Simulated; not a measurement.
# Os4U2, PBE: a self-consistent calculation at fixed positions

Program: an electronic-structure code (development build), plane waves with its own PAW datasets. The cell matches entry 1541227 of the Crystallography Open Database, at 1.045 times its volume per atom.

## Input

Lengths are in Å, energies in eV and positions fractional. Keys for the starting density, mixing and convergence are left out.

```yaml
crystal:
  lattice:
    - [0.0, 3.8127878, 3.8127878]
    - [3.8127878, 0.0, 3.8127878]
    - [3.8127878, 3.8127878, 0.0]
  atoms:
    - { symbol: Os, position: [0.625, 0.625, 0.625] }
    - { symbol: Os, position: [0.125, 0.625, 0.625] }
    - { symbol: Os, position: [0.625, 0.625, 0.125] }
    - { symbol: Os, position: [0.625, 0.125, 0.625] }
    - { symbol: U, position: [0.0, 0.0, 0.0] }
    - { symbol: U, position: [0.25, 0.25, 0.25] }
kpoints:
  mp_grid: { grid: [4, 4, 4], shift: [0.0, 0.0, 0.0] }
magnetization:
  spin_polarized: true
scf:
  occupations: { method: fermi_dirac, width: 0.0364 }
hamiltonian:
  pseudopotentials: { kind: paw }
  xc: pbe
basis:
  ecutwfc: 420
```

## Result

- Free energy: -73719.6070 eV per cell, -12286.6012 eV per atom (its zero depends on the PAW datasets)
- Energy extrapolated to zero smearing: -73719.5843 eV per cell
- Valence electrons: 92
- k-points at the start of the run: 8
- Spin: collinear
- Total spin moment of the cell: about 3.6 μB

Electrons near each atom are the smooth valence density's integral over a sphere (radii in Å: Os 1.40, U 1.40). The spheres may overlap, only waves up to 11 Å⁻¹ are summed, and the values aren't ionic charges. The spin moments are the program's own, from other spheres that don't overlap.

| Atom | Electrons | Spin moment, μB |
|---|---|---|
| Os 1 | 14.98 | 0.01 |
| Os 2 | 14.98 | 0.01 |
| Os 3 | 14.98 | 0.01 |
| Os 4 | 14.98 | 0.01 |
| U 5 | 10.96 | 1.54 |
| U 6 | 10.96 | 1.54 |

Long-wave Fourier components of the smooth valence density, as the integral over the cell of the density times exp(-iG·r), in electrons:

| h k l | d, Å | Re | Im |
|---|---|---|---|
| 0 0 1 | 4.403 | -8.36 | 8.36 |
| 0 1 0 | 4.403 | -8.36 | 8.36 |
| 1 0 0 | 4.403 | -8.36 | 8.36 |
| 1 1 1 | 4.403 | -8.36 | -8.36 |
| 0 1 -1 | 2.696 | 8.76 | 0.00 |
| 1 0 -1 | 2.696 | 8.76 | 0.00 |
| 1 1 2 | 2.696 | 8.76 | 0.00 |
| 1 2 1 | 2.696 | 8.76 | 0.00 |
| 1 -1 0 | 2.696 | 8.76 | 0.00 |
| 2 1 1 | 2.696 | 8.76 | 0.00 |
| 0 1 2 | 2.299 | 12.2 | 12.2 |
| 0 2 1 | 2.299 | 12.2 | 12.2 |
| 1 0 2 | 2.299 | 12.2 | 12.2 |
| 1 1 -1 | 2.299 | 12.2 | -12.2 |

This state isn't known to be the ground state. An open f shell has many self-consistent states, and a run often ends in a higher one.
